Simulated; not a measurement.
# ClNi2Si2, BLYP: a self-consistent calculation at fixed positions

Program: an electronic-structure code (development build), plane waves with its own PAW datasets. The cell is a known structure type with other elements put in, at an estimated volume. It was generated, and needn't be a real material.

## Input

Lengths are in Å, energies in eV and positions fractional. Keys for the starting density, mixing and convergence are left out.

```yaml
crystal:
  lattice:
    - [0.0, 3.93336, 0.0]
    - [3.93336, 0.0, 0.0]
    - [1.96668, 1.96668, -4.679073]
  atoms:
    - { symbol: Cl, position: [0.0, 0.0, 0.0] }
    - { symbol: Ni, position: [0.75, 0.25, 0.5] }
    - { symbol: Ni, position: [0.25, 0.75, 0.5] }
    - { symbol: Si, position: [0.371, 0.371, 0.258] }
    - { symbol: Si, position: [0.629, 0.629, 0.742] }
kpoints:
  mp_grid: { grid: [5, 5, 4], shift: [0.0, 0.0, 0.0] }
magnetization:
  spin_polarized: false
scf:
  occupations: { method: fermi_dirac }
  lower_state_search: "off"
hamiltonian:
  pseudopotentials: { kind: paw }
  xc: blyp
basis:
  ecutwfc: 420
```

## Result

- Free energy: -14059.6524 eV per cell, -2811.9305 eV per atom (its zero depends on the PAW datasets)
- Energy extrapolated to zero smearing: -14059.6107 eV per cell
- Valence electrons: 51
- k-points at the start of the run: 33
- Spin: not polarised

Electrons near each atom are the smooth valence density's integral over a sphere (radii in Å: Cl 1.28, Ni 1.38, Si 1.40). The spheres may overlap, only waves up to 11 Å⁻¹ are summed, and the values aren't ionic charges.

| Atom | Electrons |
|---|---|
| Cl 1 | 6.20 |
| Ni 2 | 18.00 |
| Ni 3 | 18.00 |
| Si 4 | 3.63 |
| Si 5 | 3.63 |

Long-wave Fourier components of the smooth valence density, as its integral over the cell times exp(-iG·r), in electrons:

| h k l | d, Å | Re | Im |
|---|---|---|---|
| 0 0 1 | 4.679 | -26.8 | 0.00 |
| 0 1 0 | 3.626 | 2.11 | 0.00 |
| 1 0 0 | 3.626 | 2.11 | 0.00 |
| 0 1 1 | 3.626 | 2.11 | 0.00 |
| 1 0 1 | 3.626 | 2.11 | 0.00 |
| 1 1 1 | 2.781 | -21.3 | 0.00 |
| 1 -1 0 | 2.781 | -21.3 | 0.00 |
| 0 1 2 | 2.444 | 3.25 | 0.00 |
| 0 1 -1 | 2.444 | 3.25 | 0.00 |
| 1 0 2 | 2.444 | 3.25 | 0.00 |
| 1 0 -1 | 2.444 | 3.25 | 0.00 |
| 1 1 0 | 2.391 | 26.3 | 0.00 |
| 1 -1 1 | 2.391 | 26.3 | 0.00 |
| 1 -1 -1 | 2.391 | 26.3 | 0.00 |

This state isn't known to be the ground state.
